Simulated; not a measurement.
# Ba2H2Cl2, r2SCAN: a self-consistent calculation at fixed positions

Program: an electronic-structure code (development build), plane waves with its own PAW datasets. The cell is strained, with displaced atoms. It was generated, and needn't be a real material.

## Input

Lengths are in Å, energies in eV and positions fractional. Keys for the starting density, mixing and convergence are left out.

```yaml
crystal:
  lattice:
    - [4.289738, 0.004744, -0.00525]
    - [0.004744, 4.277109, 0.007886]
    - [-0.008577, 0.012884, 6.973558]
  atoms:
    - { symbol: Ba, position: [0.034943, 0.499343, 0.228802] }
    - { symbol: Ba, position: [0.536883, 0.027529, 0.77198] }
    - { symbol: H, position: [0.053765, 0.991761, 0.978152] }
    - { symbol: H, position: [0.509653, 0.475084, 0.98474] }
    - { symbol: Cl, position: [0.996209, 0.452681, 0.656481] }
    - { symbol: Cl, position: [0.435238, 0.988498, 0.358822] }
kpoints:
  mp_grid: { grid: [4, 4, 3], shift: [0.0, 0.0, 0.5] }
magnetization:
  spin_polarized: false
scf:
  occupations: { method: methfessel_paxton, width: 0.2631 }
  lower_state_search: "off"
hamiltonian:
  pseudopotentials: { kind: paw }
  xc: r2scan
basis:
  ecutwfc: 500
```

## Result

- Free energy: -14138.0393 eV per cell, -2356.3399 eV per atom (its zero depends on the PAW datasets)
- Energy extrapolated to zero smearing: -14138.0393 eV per cell
- Valence electrons: 36
- k-points at the start of the run: 26
- Spin: not polarised

Electrons near each atom are the smooth valence density's integral over a sphere (radii in Å: Ba 1.40, H 0.66, Cl 1.28). The spheres may overlap, only waves up to 11 Å⁻¹ are summed, and the values aren't ionic charges.

| Atom | Electrons |
|---|---|
| Ba 1 | 7.38 |
| Ba 2 | 7.42 |
| H 3 | 0.65 |
| H 4 | 0.66 |
| Cl 5 | 6.32 |
| Cl 6 | 6.32 |

Long-wave Fourier components of the smooth valence density, as its integral over the cell times exp(-iG·r), in electrons:

| h k l | d, Å | Re | Im |
|---|---|---|---|
| 0 0 1 | 6.973 | -3.11 | 0.65 |
| 1 0 0 | 4.290 | 0.38 | -2.11 |
| 0 1 0 | 4.277 | 0.16 | -2.22 |
| 1 0 -1 | 3.658 | 3.56 | 2.92 |
| 0 1 1 | 3.652 | 1.71 | 2.55 |
| 1 0 1 | 3.650 | -3.49 | -1.25 |
| 0 1 -1 | 3.640 | -2.54 | -1.87 |
| 0 0 2 | 3.487 | -9.07 | 0.67 |
| 1 1 0 | 3.032 | -11.7 | -0.90 |
| 1 -1 0 | 3.026 | -12.2 | 0.26 |
| 1 1 1 | 2.782 | 3.48 | 1.61 |
| 1 -1 -1 | 2.780 | 5.38 | -0.06 |
| 1 1 -1 | 2.780 | 5.09 | 1.57 |
| 1 -1 1 | 2.771 | 3.33 | -0.30 |

This state isn't known to be the ground state.
